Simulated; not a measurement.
# Ba2CaOsO6, a composed functional: a self-consistent calculation at fixed positions

Program: an electronic-structure code (development build), plane waves with its own PAW datasets. The cell matches entry 1529019 of the Crystallography Open Database, at 1.018 times its volume per atom.

## Input

Lengths are in Å, energies in eV and positions fractional. Keys for the starting density, mixing and convergence are left out.

```yaml
crystal:
  lattice:
    - [0.0, 4.204608, 4.204608]
    - [4.204608, 0.0, 4.204608]
    - [4.204608, 4.204608, 0.0]
  atoms:
    - { symbol: Ba, position: [0.25, 0.25, 0.25] }
    - { symbol: Ba, position: [0.75, 0.75, 0.75] }
    - { symbol: Ca, position: [0.5, 0.5, 0.5] }
    - { symbol: Os, position: [0.0, 0.0, 0.0] }
    - { symbol: O, position: [0.767, 0.233, 0.233] }
    - { symbol: O, position: [0.233, 0.767, 0.233] }
    - { symbol: O, position: [0.233, 0.767, 0.767] }
    - { symbol: O, position: [0.767, 0.233, 0.767] }
    - { symbol: O, position: [0.233, 0.233, 0.767] }
    - { symbol: O, position: [0.767, 0.767, 0.233] }
kpoints:
  mp_grid: { grid: [4, 4, 4], shift: [0.0, 0.0, 0.0] }
magnetization:
  spin_polarized: false
scf:
  occupations: { method: fermi_dirac, width: 0.0358 }
  lower_state_search: "off"
hamiltonian:
  pseudopotentials: { kind: paw }
  xc: { exchange: { b88: 0.27, slater: 0.73 }, correlation: lda }
basis:
  ecutwfc: 420
```

## Result

- Free energy: -28089.1241 eV per cell, -2808.9124 eV per atom (its zero depends on the PAW datasets)
- Energy extrapolated to zero smearing: -28089.1042 eV per cell
- Valence electrons: 82
- k-points at the start of the run: 8
- Spin: not polarised

Electrons near each atom are the smooth valence density's integral over a sphere (radii in Å: Ba 1.40, Ca 1.40, Os 1.40, O 0.95). The spheres may overlap, only waves up to 11 Å⁻¹ are summed, and the values aren't ionic charges.

| Atom | Electrons |
|---|---|
| Ba 1 | 7.35 |
| Ba 2 | 7.35 |
| Ca 3 | 8.89 |
| Os 4 | 15.51 |
| O 5 | 5.66 |
| O 6 | 5.66 |
| O 7 | 5.66 |
| O 8 | 5.66 |
| O 9 | 5.66 |
| O 10 | 5.66 |

Long-wave Fourier components of the smooth valence density, as its integral over the cell times exp(-iG·r), in electrons:

| h k l | d, Å | Re | Im |
|---|---|---|---|
| 0 0 1 | 4.855 | 8.12 | 0.00 |
| 0 1 0 | 4.855 | 8.12 | 0.00 |
| 1 0 0 | 4.855 | 8.12 | 0.00 |
| 1 1 1 | 4.855 | 8.12 | 0.00 |
| 0 1 1 | 4.205 | 18.4 | 0.00 |
| 1 0 1 | 4.205 | 18.4 | 0.00 |
| 1 1 0 | 4.205 | 18.4 | 0.00 |
| 0 1 -1 | 2.973 | 12.5 | 0.00 |
| 1 0 -1 | 2.973 | 12.5 | 0.00 |
| 1 1 2 | 2.973 | 12.5 | 0.00 |
| 1 2 1 | 2.973 | 12.5 | 0.00 |
| 1 -1 0 | 2.973 | 12.5 | 0.00 |
| 2 1 1 | 2.973 | 12.5 | 0.00 |
| 0 1 2 | 2.535 | 1.64 | 0.00 |

This state isn't known to be the ground state.
